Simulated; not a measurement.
# NdP, r2SCAN: a self-consistent calculation at fixed positions

Program: an electronic-structure code (development build), plane waves with its own PAW datasets. The cell is a known structure type with other elements put in, at an estimated volume. It was generated, and needn't be a real material.

## Input

Lengths are in Å, energies in eV and positions fractional. Keys for the starting density, mixing and convergence are left out.

```yaml
crystal:
  lattice:
    - [0.0, 2.879569, 2.879569]
    - [2.879569, 0.0, 2.879569]
    - [2.879569, 2.879569, 0.0]
  atoms:
    - { symbol: Nd, position: [0.0, 0.0, 0.0] }
    - { symbol: P, position: [0.5, 0.5, 0.5] }
kpoints:
  mp_grid: { grid: [5, 5, 5], shift: [0.0, 0.0, 0.0] }
magnetization:
  spin_polarized: false
scf:
  occupations: { method: fermi_dirac }
  lower_state_search: standard
hamiltonian:
  pseudopotentials: { kind: paw }
  xc: r2scan
basis:
  ecutwfc: 500
```

## Result

- Free energy: -8105.0492 eV per cell, -4052.5246 eV per atom (its zero depends on the PAW datasets)
- Energy extrapolated to zero smearing: -8104.8770 eV per cell
- Valence electrons: 19
- k-points at the start of the run: 63 (the crystal's symmetry wasn't imposed)
- Spin: not polarised

Electrons near each atom are the smooth valence density's integral over a sphere (radii in Å: Nd 1.40, P 1.39). The spheres may overlap, only waves up to 11 Å⁻¹ are summed, and the values aren't ionic charges.

| Atom | Electrons |
|---|---|
| Nd 1 | 11.51 |
| P 2 | 4.65 |

Long-wave Fourier components of the smooth valence density, as its integral over the cell times exp(-iG·r), in electrons:

| h k l | d, Å | Re | Im |
|---|---|---|---|
| 0 0 1 | 3.325 | 5.06 | 0.00 |
| 0 1 0 | 3.325 | 5.07 | 0.00 |
| 1 0 0 | 3.325 | 5.06 | 0.00 |
| 1 1 1 | 3.325 | 5.06 | 0.00 |
| 0 1 1 | 2.880 | 7.83 | 0.00 |
| 1 0 1 | 2.880 | 7.83 | 0.00 |
| 1 1 0 | 2.880 | 7.83 | 0.00 |
| 0 1 -1 | 2.036 | 3.60 | 0.00 |
| 1 0 -1 | 2.036 | 3.61 | 0.00 |
| 1 1 2 | 2.036 | 3.61 | 0.00 |
| 1 2 1 | 2.036 | 3.60 | 0.00 |
| 1 -1 0 | 2.036 | 3.60 | 0.00 |
| 2 1 1 | 2.036 | 3.61 | 0.00 |
| 0 1 2 | 1.736 | 2.10 | 0.00 |

This state isn't known to be the ground state.
